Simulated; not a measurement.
# Lu4Se8Mg2, a composed functional: a self-consistent calculation at fixed positions

Program: an electronic-structure code (development build), plane waves with its own PAW datasets. The cell is a known structure type with other elements put in, then strained and with its atoms displaced. It was generated, and needn't be a real material.

## Input

Lengths are in Å, energies in eV and positions fractional. Keys for the starting density, mixing and convergence are left out.

```yaml
crystal:
  lattice:
    - [0.097335, 5.741392, 5.555953]
    - [5.803713, -0.018705, 5.671992]
    - [5.780424, 5.834143, 0.004584]
  atoms:
    - { symbol: Lu, position: [0.632106, 0.60345, 0.651132] }
    - { symbol: Lu, position: [0.107487, 0.64424, 0.619488] }
    - { symbol: Lu, position: [0.625579, 0.629638, 0.149156] }
    - { symbol: Lu, position: [0.655159, 0.113627, 0.610173] }
    - { symbol: Se, position: [0.383875, 0.367431, 0.368106] }
    - { symbol: Se, position: [0.367625, 0.902589, 0.886432] }
    - { symbol: Se, position: [0.377203, 0.389738, 0.863766] }
    - { symbol: Se, position: [0.855569, 0.390394, 0.865349] }
    - { symbol: Se, position: [0.877679, 0.362351, 0.376111] }
    - { symbol: Se, position: [0.902651, 0.886952, 0.859183] }
    - { symbol: Se, position: [0.381285, 0.886619, 0.368853] }
    - { symbol: Se, position: [0.87764, 0.864907, 0.371746] }
    - { symbol: Mg, position: [0.004651, 0.013755, 0.003041] }
    - { symbol: Mg, position: [0.284195, 0.267927, 0.219711] }
kpoints:
  mp_grid: { grid: [3, 3, 3], shift: [0.0, 0.0, 0.5] }
magnetization:
  spin_polarized: false
scf:
  occupations: { method: fermi_dirac }
  lower_state_search: "off"
hamiltonian:
  pseudopotentials: { kind: paw }
  xc: { exchange: r2scan, correlation: pbesol }
basis:
  ecutwfc: 500
```

## Result

- Free energy: -106777.7639 eV per cell, -7626.9831 eV per atom (its zero depends on the PAW datasets)
- Energy extrapolated to zero smearing: -106777.7639 eV per cell
- Valence electrons: 248
- k-points at the start of the run: 14
- Spin: not polarised

Electrons near each atom are the smooth valence density's integral over a sphere (radii in Å: Lu 1.40, Se 1.40, Mg 1.40). The spheres may overlap, only waves up to 11 Å⁻¹ are summed, and the values aren't ionic charges.

| Atom | Electrons |
|---|---|
| Lu 1 | 22.82 |
| Lu 2 | 22.68 |
| Lu 3 | 22.68 |
| Lu 4 | 22.73 |
| Se 5 | 15.20 |
| Se 6 | 15.19 |
| Se 7 | 15.25 |
| Se 8 | 15.29 |
| Se 9 | 15.22 |
| Se 10 | 15.18 |
| Se 11 | 15.17 |
| Se 12 | 15.24 |
| Mg 13 | 9.16 |
| Mg 14 | 9.16 |

Long-wave Fourier components of the smooth valence density, as its integral over the cell times exp(-iG·r), in electrons:

| h k l | d, Å | Re | Im |
|---|---|---|---|
| 0 1 0 | 6.662 | -20.4 | 21.3 |
| 1 1 1 | 6.631 | -21.4 | -20.1 |
| 0 0 1 | 6.623 | -23.7 | 21.5 |
| 1 0 0 | 6.482 | -19.1 | 27.5 |
| 1 0 1 | 5.796 | -7.65 | -0.41 |
| 0 1 1 | 5.742 | -1.51 | -2.54 |
| 1 1 0 | 5.610 | 6.80 | 1.37 |
| 1 1 2 | 4.106 | 16.6 | 9.65 |
| 0 1 -1 | 4.071 | 14.4 | 0.54 |
| 1 2 1 | 4.056 | 13.9 | -11.0 |
| 1 -1 0 | 4.053 | 16.9 | -10.3 |
| 2 1 1 | 3.992 | 14.9 | -5.21 |
| 1 0 -1 | 3.970 | 13.8 | -15.5 |
| 1 0 2 | 3.506 | 41.1 | 19.1 |

This state isn't known to be the ground state.
